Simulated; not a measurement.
# Cd3CuPt4Sb4, r2SCAN: a self-consistent calculation at fixed positions

Program: an electronic-structure code (development build), plane waves with its own PAW datasets. The cell is a crystal's, with a point defect. It was generated, and needn't be a real material.

## Input

Lengths are in Å, energies in eV and positions fractional. Keys for the starting density, mixing and convergence are left out.

```yaml
crystal:
  lattice:
    - [7.443302, -0.009235, 0.026667]
    - [-0.005517, 4.470065, 0.00497]
    - [0.027766, 0.008663, 7.731655]
  atoms:
    - { symbol: Cd, position: [0.843785, 0.758348, 0.419506] }
    - { symbol: Cd, position: [0.655298, 0.248, 0.921971] }
    - { symbol: Cu, position: [0.337235, 0.749168, 0.086841] }
    - { symbol: Cd, position: [0.156531, 0.251215, 0.587102] }
    - { symbol: Pt, position: [0.498466, 0.744953, 0.676072] }
    - { symbol: Pt, position: [0.011301, 0.246017, 0.164439] }
    - { symbol: Pt, position: [0.993445, 0.746659, 0.827602] }
    - { symbol: Pt, position: [0.500124, 0.244942, 0.325686] }
    - { symbol: Sb, position: [0.695693, 0.753271, 0.10161] }
    - { symbol: Sb, position: [0.803585, 0.25418, 0.595342] }
    - { symbol: Sb, position: [0.199897, 0.750678, 0.400587] }
    - { symbol: Sb, position: [0.300293, 0.244529, 0.902775] }
kpoints:
  mp_grid: { grid: [3, 4, 3], shift: [0.5, 0.0, 0.0] }
magnetization:
  spin_polarized: false
scf:
  occupations: { method: fermi_dirac, width: 0.115 }
  lower_state_search: "off"
hamiltonian:
  pseudopotentials: { kind: paw }
  xc: r2scan
basis:
  ecutwfc: 500
```

## Result

- Free energy: -107572.2595 eV per cell, -8964.3550 eV per atom (its zero depends on the PAW datasets)
- Energy extrapolated to zero smearing: -107572.1000 eV per cell
- Valence electrons: 211
- k-points at the start of the run: 19
- Spin: not polarised

Electrons near each atom are the smooth valence density's integral over a sphere (radii in Å: Cd 1.40, Cu 1.40, Pt 1.40, Sb 1.40). The spheres may overlap, only waves up to 11 Å⁻¹ are summed, and the values aren't ionic charges.

| Atom | Electrons |
|---|---|
| Cd 1 | 18.98 |
| Cd 2 | 18.93 |
| Cu 3 | 18.42 |
| Cd 4 | 18.96 |
| Pt 5 | 16.71 |
| Pt 6 | 16.71 |
| Pt 7 | 16.72 |
| Pt 8 | 16.71 |
| Sb 9 | 13.17 |
| Sb 10 | 13.22 |
| Sb 11 | 13.17 |
| Sb 12 | 13.13 |

Long-wave Fourier components of the smooth valence density, as its integral over the cell times exp(-iG·r), in electrons:

| h k l | d, Å | Re | Im |
|---|---|---|---|
| 0 0 1 | 7.731 | 0.78 | -0.07 |
| 1 0 0 | 7.443 | 0.63 | -0.94 |
| 1 0 1 | 5.381 | -18.0 | 0.28 |
| 1 0 -1 | 5.343 | -15.9 | -1.89 |
| 0 1 0 | 4.470 | 1.29 | 0.26 |
| 0 1 1 | 3.874 | 9.33 | -2.42 |
| 0 1 -1 | 3.866 | -8.93 | 1.00 |
| 0 0 2 | 3.866 | 15.8 | -2.54 |
| 1 -1 0 | 3.836 | 0.63 | 0.65 |
| 1 1 0 | 3.828 | -0.41 | 0.41 |
| 2 0 0 | 3.722 | -5.88 | -0.60 |
| 1 0 2 | 3.441 | -7.31 | 1.03 |
| 1 -1 1 | 3.439 | -12.2 | 1.12 |
| 1 1 1 | 3.438 | 12.6 | -2.15 |

This state isn't known to be the ground state.
